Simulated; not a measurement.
# I2Pb4, r2SCAN with spin-orbit coupling: a self-consistent calculation at fixed positions

Program: an electronic-structure code (development build), plane waves with its own PAW datasets. The cell is a known structure type with other elements put in, at an estimated volume. It was generated, and needn't be a real material.

## Input

Lengths are in Å, energies in eV and positions fractional. Keys for the starting density, mixing and convergence are left out.

```yaml
crystal:
  lattice:
    - [0.0, 6.483846, 0.0]
    - [7.996363, -3.241923, 0.0]
    - [3.462271, 0.0, -7.391151]
  atoms:
    - { symbol: I, position: [0.818, 0.636, 0.631] }
    - { symbol: I, position: [0.182, 0.364, 0.369] }
    - { symbol: Pb, position: [0.145, 0.29, 0.895] }
    - { symbol: Pb, position: [0.855, 0.71, 0.105] }
    - { symbol: Pb, position: [0.524, 0.048, 0.743] }
    - { symbol: Pb, position: [0.476, 0.952, 0.257] }
kpoints:
  mp_grid: { grid: [3, 3, 3], shift: [0.0, 0.0, 0.0] }
magnetization:
  noncollinear: true
  spin_orbit: true
scf:
  occupations: { method: fermi_dirac }
hamiltonian:
  pseudopotentials: { kind: paw_fr }
  xc: r2scan
basis:
  ecutwfc: 500
```

## Result

- Free energy: -62579.2172 eV per cell, -10429.8695 eV per atom (its zero depends on the PAW datasets)
- Energy extrapolated to zero smearing: -62579.1367 eV per cell
- Valence electrons: 90
- k-points at the start of the run: 10
- Spin: spinor wavefunctions, with every site's spin moment under 0.01 μB

Electrons near each atom are the smooth valence density's integral over a sphere (radii in Å: I 1.40, Pb 1.40). The spheres may overlap, only waves up to 11 Å⁻¹ are summed, and the values aren't ionic charges.

| Atom | Electrons |
|---|---|
| I 1 | 15.01 |
| I 2 | 15.01 |
| Pb 3 | 11.81 |
| Pb 4 | 11.81 |
| Pb 5 | 11.84 |
| Pb 6 | 11.84 |

Long-wave Fourier components of the smooth valence density, as its integral over the cell times exp(-iG·r), in electrons:

| h k l | d, Å | Re | Im |
|---|---|---|---|
| 0 0 1 | 7.391 | -2.81 | 0.00 |
| 0 1 0 | 7.241 | -2.97 | 0.00 |
| 0 1 1 | 6.816 | 12.5 | 0.00 |
| 1 0 0 | 5.918 | 3.58 | 0.00 |
| 1 -1 0 | 5.918 | 3.58 | 0.00 |
| 1 0 1 | 5.068 | -8.07 | 0.00 |
| 1 -1 -1 | 5.068 | -8.07 | 0.00 |
| 0 1 -1 | 4.334 | 3.71 | 0.00 |
| 1 0 -1 | 4.272 | 13.8 | 0.00 |
| 1 -1 1 | 4.272 | 13.8 | 0.00 |
| 0 1 2 | 4.063 | 18.5 | 0.00 |
| 1 1 1 | 4.042 | 4.82 | 0.00 |
| 1 -2 -1 | 4.042 | 4.82 | 0.00 |
| 0 2 1 | 3.988 | 11.9 | 0.00 |

This state isn't known to be the ground state.
